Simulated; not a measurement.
# YKS2, r2SCAN: a self-consistent calculation at fixed positions

Program: an electronic-structure code (development build), plane waves with its own PAW datasets. The cell is strained, with displaced atoms. It was generated, and needn't be a real material.

## Input

Lengths are in Å, energies in eV and positions fractional. Keys for the starting density, mixing and convergence are left out.

```yaml
crystal:
  lattice:
    - [4.048514, 0.114217, -0.056768]
    - [-1.925342, 3.440213, 0.024135]
    - [-0.168914, -2.340444, 7.352379]
  atoms:
    - { symbol: "Y", position: [0.479563, 0.010508, 0.499183] }
    - { symbol: K, position: [0.994052, 0.941694, 0.980609] }
    - { symbol: S, position: [0.256433, 0.490928, 0.715088] }
    - { symbol: S, position: [0.761077, 0.521043, 0.307086] }
kpoints:
  mp_grid: { grid: [5, 5, 3], shift: [0.0, 0.0, 0.5] }
magnetization:
  spin_polarized: false
scf:
  occupations: { method: fermi_dirac }
  lower_state_search: "off"
hamiltonian:
  pseudopotentials: { kind: paw }
  xc: r2scan
basis:
  ecutwfc: 500
```

## Result

- Free energy: -7222.4256 eV per cell, -1805.6064 eV per atom (its zero depends on the PAW datasets)
- Energy extrapolated to zero smearing: -7222.4256 eV per cell
- Valence electrons: 32
- k-points at the start of the run: 38
- Spin: not polarised

Electrons near each atom are the smooth valence density's integral over a sphere (radii in Å: Y 1.40, K 1.40, S 1.32). The spheres may overlap, only waves up to 11 Å⁻¹ are summed, and the values aren't ionic charges.

| Atom | Electrons |
|---|---|
| Y 1 | 8.78 |
| K 2 | 7.87 |
| S 3 | 5.42 |
| S 4 | 5.42 |

Long-wave Fourier components of the smooth valence density, as the integral over the cell of the density times exp(-iG·r), in electrons:

| h k l | d, Å | Re | Im |
|---|---|---|---|
| 0 0 1 | 7.347 | -4.55 | 1.14 |
| 0 0 2 | 3.674 | 6.07 | 2.33 |
| 1 0 0 | 3.527 | -0.21 | -0.58 |
| 0 1 -1 | 3.451 | 0.86 | 1.85 |
| 1 0 -1 | 3.437 | 5.11 | 0.17 |
| 1 -1 0 | 3.388 | 0.08 | -2.96 |
| 0 1 0 | 3.329 | 4.58 | 1.83 |
| 1 -1 1 | 3.242 | 4.87 | 0.55 |
| 1 0 1 | 2.972 | 15.1 | 0.82 |
| 0 1 -2 | 2.952 | 14.7 | 0.71 |
| 1 -1 -1 | 2.934 | 14.3 | -0.94 |
| 1 0 -2 | 2.818 | 2.43 | -1.33 |
| 0 1 1 | 2.736 | 1.11 | 2.26 |
| 1 -1 2 | 2.671 | 2.05 | -1.67 |

This state isn't known to be the ground state.
